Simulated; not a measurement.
# Rb2, PBEsol: a self-consistent calculation at fixed positions

Program: an electronic-structure code (development build), plane waves with its own PAW datasets. The cell is a known structure type with other elements put in, at an estimated volume. It was generated, and needn't be a real material.

## Input

Lengths are in Å, energies in eV and positions fractional. Keys for the starting density, mixing and convergence are left out.

```yaml
crystal:
  lattice:
    - [3.593527, 0.0, 0.0]
    - [1.796758, 3.11209, 0.0]
    - [0.0, 0.0, 6.776791]
  atoms:
    - { symbol: Rb, position: [0.66666, 0.66667, 0.25] }
    - { symbol: Rb, position: [0.33333, 0.33333, 0.75] }
kpoints:
  mp_grid: { grid: [6, 6, 3], shift: [0.0, 0.0, 0.5] }
magnetization:
  spin_polarized: false
scf:
  occupations: { method: gaussian, width: 0.091 }
  lower_state_search: "off"
hamiltonian:
  pseudopotentials: { kind: paw }
  xc: pbesol
basis:
  ecutwfc: 420
```

## Result

- Free energy: -6432.2920 eV per cell, -3216.1460 eV per atom (its zero depends on the PAW datasets)
- Energy extrapolated to zero smearing: -6432.2797 eV per cell
- Valence electrons: 18
- k-points at the start of the run: 14
- Spin: not polarised

Electrons near each atom are the smooth valence density's integral over a sphere (radii in Å: Rb 1.40). The spheres may overlap, only waves up to 11 Å⁻¹ are summed, and the values aren't ionic charges.

| Atom | Electrons |
|---|---|
| Rb 1 | 7.52 |
| Rb 2 | 7.52 |

Long-wave Fourier components of the smooth valence density, as its integral over the cell times exp(-iG·r), in electrons:

| h k l | d, Å | Re | Im |
|---|---|---|---|
| 0 0 2 | 3.388 | -9.33 | 0.00 |
| 1 1 0 | 3.112 | -4.27 | 0.00 |
| 0 1 0 | 3.112 | -4.27 | 0.00 |
| 1 0 0 | 3.112 | -4.27 | 0.00 |
| 1 1 1 | 2.828 | -6.60 | 0.00 |
| 1 1 -1 | 2.828 | 6.60 | 0.00 |
| 0 1 1 | 2.828 | 6.60 | 0.00 |
| 0 1 -1 | 2.828 | -6.60 | 0.00 |
| 1 0 1 | 2.828 | 6.60 | 0.00 |
| 1 0 -1 | 2.828 | -6.60 | 0.00 |
| 1 1 2 | 2.292 | 2.64 | 0.00 |
| 1 1 -2 | 2.292 | 2.64 | 0.00 |
| 0 1 2 | 2.292 | 2.64 | 0.00 |
| 0 1 -2 | 2.292 | 2.64 | 0.00 |

This state isn't known to be the ground state.
